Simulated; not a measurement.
# Ba2Sb2Eu2, r2SCAN: a self-consistent calculation at fixed positions

Program: an electronic-structure code (development build), plane waves with its own PAW datasets. The cell is a known structure type with other elements put in, at an estimated volume. It was generated, and needn't be a real material.

## Input

Lengths are in Å, energies in eV and positions fractional. Keys for the starting density, mixing and convergence are left out.

```yaml
crystal:
  lattice:
    - [5.37312632, 0.0, 0.0]
    - [-2.68656366, 4.65326906, 0.0]
    - [0.0, 0.0, 9.88799237]
  atoms:
    - { symbol: Ba, position: [0.0, 0.0, 0.0] }
    - { symbol: Ba, position: [0.0, 0.0, 0.5] }
    - { symbol: Sb, position: [0.6667, 0.3333, 0.25] }
    - { symbol: Sb, position: [0.3334, 0.6667, 0.75] }
    - { symbol: Eu, position: [0.3333, 0.6667, 0.25], spin: 7.0 }
    - { symbol: Eu, position: [0.6666, 0.3333, 0.75], spin: 7.0 }
kpoints:
  mp_grid: { grid: [4, 4, 2], shift: [0.0, 0.0, 0.0] }
magnetization:
  spin_polarized: true
scf:
  occupations: { method: fermi_dirac }
hamiltonian:
  pseudopotentials: { kind: paw }
  xc: r2scan
basis:
  ecutwfc: 500
```

## Result

- Free energy: -42492.7542 eV per cell, -7082.1257 eV per atom (its zero depends on the PAW datasets)
- Energy extrapolated to zero smearing: -42492.6790 eV per cell
- Valence electrons: 84
- k-points at the start of the run: 14
- Spin: collinear
- Total spin moment of the cell: about 15.4 μB

Electrons near each atom are the smooth valence density's integral over a sphere (radii in Å: Ba 1.40, Sb 1.40, Eu 1.40). The spheres may overlap, only waves up to 11 Å⁻¹ are summed, and the values aren't ionic charges. The spin moments are the program's own, from other spheres that don't overlap.

| Atom | Electrons | Spin moment, μB |
|---|---|---|
| Ba 1 | 7.33 | 0.19 |
| Ba 2 | 7.33 | 0.19 |
| Sb 3 | 13.20 | -0.06 |
| Sb 4 | 13.20 | -0.06 |
| Eu 5 | 14.88 | 6.97 |
| Eu 6 | 14.88 | 6.97 |

Long-wave Fourier components of the smooth valence density, as its integral over the cell times exp(-iG·r), in electrons:

| h k l | d, Å | Re | Im |
|---|---|---|---|
| 0 0 2 | 4.944 | -38.5 | 0.00 |
| 0 1 0 | 4.653 | -12.9 | 0.00 |
| 1 0 0 | 4.653 | -12.9 | 0.00 |
| 1 -1 0 | 4.653 | -12.9 | 0.00 |
| 0 1 1 | 4.210 | 1.67 | 0.00 |
| 0 1 -1 | 4.210 | -1.67 | 0.00 |
| 1 0 1 | 4.210 | -1.68 | -0.01 |
| 1 0 -1 | 4.210 | 1.68 | 0.01 |
| 1 -1 1 | 4.210 | 1.68 | 0.01 |
| 1 -1 -1 | 4.210 | -1.68 | -0.01 |
| 0 1 2 | 3.389 | 28.8 | 0.00 |
| 0 1 -2 | 3.389 | 28.8 | 0.00 |
| 1 0 2 | 3.389 | 28.8 | 0.00 |
| 1 0 -2 | 3.389 | 28.8 | 0.00 |

This state isn't known to be the ground state.
